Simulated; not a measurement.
# F6Sn4I2, PBE: a self-consistent calculation at fixed positions

Program: an electronic-structure code (development build), plane waves with its own PAW datasets. The cell is a crystal's, with a point defect. It was generated, and needn't be a real material.

## Input

Lengths are in Å, energies in eV and positions fractional. Keys for the starting density, mixing and convergence are left out.

```yaml
crystal:
  lattice:
    - [-0.05203, 4.389144, -0.01841]
    - [6.789889, -2.274933, 0.007144]
    - [0.002852, 0.039339, -9.779289]
  atoms:
    - { symbol: F, position: [0.217023, 0.421486, 0.466294] }
    - { symbol: F, position: [0.800074, 0.587934, 0.96106] }
    - { symbol: F, position: [0.22564, 0.402077, 0.041098] }
    - { symbol: Sn, position: [0.784543, 0.575622, 0.538761] }
    - { symbol: I, position: [0.008171, 0.034628, 0.750403] }
    - { symbol: I, position: [0.997957, 0.968118, 0.255109] }
    - { symbol: F, position: [0.29064, 0.573794, 0.753117] }
    - { symbol: F, position: [0.709283, 0.422021, 0.24387] }
    - { symbol: Sn, position: [0.371779, 0.731031, 0.559296] }
    - { symbol: F, position: [0.636193, 0.27867, 0.059516] }
    - { symbol: Sn, position: [0.365389, 0.724006, 0.937102] }
    - { symbol: Sn, position: [0.628515, 0.282451, 0.446548] }
kpoints:
  mp_grid: { grid: [4, 3, 2], shift: [0.0, 0.5, 0.5] }
magnetization:
  spin_polarized: false
scf:
  occupations: { method: fermi_dirac }
  lower_state_search: "off"
hamiltonian:
  pseudopotentials: { kind: paw }
  xc: pbe
basis:
  ecutwfc: 420
```

## Result

- Free energy: -43961.7291 eV per cell, -3663.4774 eV per atom (its zero depends on the PAW datasets)
- Energy extrapolated to zero smearing: -43961.6009 eV per cell
- Valence electrons: 132
- k-points at the start of the run: 12
- Spin: not polarised

Electrons near each atom are the smooth valence density's integral over a sphere (radii in Å: F 0.96, Sn 1.40, I 1.40). The spheres may overlap, only waves up to 11 Å⁻¹ are summed, and the values aren't ionic charges.

| Atom | Electrons |
|---|---|
| F 1 | 6.72 |
| F 2 | 6.60 |
| F 3 | 6.48 |
| Sn 4 | 12.88 |
| I 5 | 15.00 |
| I 6 | 14.91 |
| F 7 | 6.71 |
| F 8 | 6.54 |
| Sn 9 | 12.46 |
| F 10 | 6.40 |
| Sn 11 | 11.96 |
| Sn 12 | 12.41 |

Long-wave Fourier components of the smooth valence density, as the integral over the cell of the density times exp(-iG·r), in electrons:

| h k l | d, Å | Re | Im |
|---|---|---|---|
| 0 0 1 | 9.779 | -12.0 | 4.49 |
| 0 1 0 | 6.762 | -17.4 | 7.06 |
| 0 1 1 | 5.564 | -13.6 | 0.39 |
| 0 1 -1 | 5.560 | 23.0 | 2.89 |
| 0 0 2 | 4.889 | 15.7 | 0.72 |
| 1 -1 0 | 4.203 | 8.51 | -2.29 |
| 1 0 0 | 4.145 | 3.87 | 0.49 |
| 0 1 2 | 3.964 | -37.9 | 5.75 |
| 0 1 -2 | 3.961 | -40.3 | 1.36 |
| 1 -1 1 | 3.873 | -18.4 | 4.81 |
| 1 -1 -1 | 3.851 | 20.8 | 7.22 |
| 1 0 1 | 3.828 | 17.0 | -6.71 |
| 1 0 -1 | 3.805 | -13.2 | -5.19 |
| 0 2 0 | 3.381 | 9.39 | -1.70 |

This state isn't known to be the ground state.
